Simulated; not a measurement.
# F6CHg, PBE: a self-consistent calculation at fixed positions

Program: an electronic-structure code (development build), plane waves with its own PAW datasets. The cell is a known structure type with other elements put in, then strained and with its atoms displaced. It was generated, and needn't be a real material.

## Input

Lengths are in Å, energies in eV and positions fractional. Keys for the starting density, mixing and convergence are left out.

```yaml
crystal:
  lattice:
    - [5.037306, 0.003198, -0.005267]
    - [-2.515884, 4.380142, 0.017092]
    - [-0.00673, -2.905676, 4.585891]
  atoms:
    - { symbol: F, position: [0.237911, 0.880551, 0.81461] }
    - { symbol: F, position: [0.913865, 0.158296, 0.783242] }
    - { symbol: F, position: [0.640451, 0.59664, 0.78714] }
    - { symbol: F, position: [0.735918, 0.121801, 0.207651] }
    - { symbol: F, position: [0.127638, 0.854401, 0.207839] }
    - { symbol: F, position: [0.363156, 0.433771, 0.199858] }
    - { symbol: C, position: [0.036696, 0.031261, 0.989807] }
    - { symbol: Hg, position: [0.521494, 0.020661, 0.5068] }
kpoints:
  mp_grid: { grid: [4, 5, 4], shift: [0.5, 0.0, 0.0] }
magnetization:
  spin_polarized: false
scf:
  occupations: { method: fermi_dirac }
  lower_state_search: "off"
hamiltonian:
  pseudopotentials: { kind: paw }
  xc: pbe
basis:
  ecutwfc: 420
```

## Result

- Free energy: -18902.8618 eV per cell, -2362.8577 eV per atom (its zero depends on the PAW datasets)
- Energy extrapolated to zero smearing: -18902.8536 eV per cell
- Valence electrons: 66
- k-points at the start of the run: 40
- Spin: not polarised

Electrons near each atom are the smooth valence density's integral over a sphere (radii in Å: F 0.96, C 1.06, Hg 1.40). The spheres may overlap, only waves up to 11 Å⁻¹ are summed, and the values aren't ionic charges.

| Atom | Electrons |
|---|---|
| F 1 | 6.63 |
| F 2 | 6.63 |
| F 3 | 6.57 |
| F 4 | 6.61 |
| F 5 | 6.62 |
| F 6 | 6.62 |
| C 7 | 3.24 |
| Hg 8 | 18.57 |

Long-wave Fourier components of the smooth valence density, as its integral over the cell times exp(-iG·r), in electrons:

| h k l | d, Å | Re | Im |
|---|---|---|---|
| 0 0 1 | 4.595 | -2.61 | 0.69 |
| 0 1 -1 | 4.168 | -7.01 | 1.64 |
| 1 -1 0 | 4.167 | -10.4 | 0.24 |
| 1 0 0 | 4.167 | -11.0 | 0.41 |
| 0 1 0 | 3.709 | 21.6 | -1.63 |
| 1 0 -1 | 3.688 | 21.1 | -5.38 |
| 1 -1 1 | 3.679 | 17.1 | 1.20 |
| 1 -1 -1 | 2.712 | 12.6 | -2.42 |
| 1 0 1 | 2.708 | 8.80 | -2.03 |
| 0 1 -2 | 2.700 | 12.4 | -2.04 |
| 1 1 -1 | 2.528 | -1.82 | -2.23 |
| 1 -2 1 | 2.526 | 1.22 | 1.02 |
| 2 -1 0 | 2.519 | -4.41 | -1.87 |
| 0 1 1 | 2.341 | -10.2 | 2.03 |

This state isn't known to be the ground state.
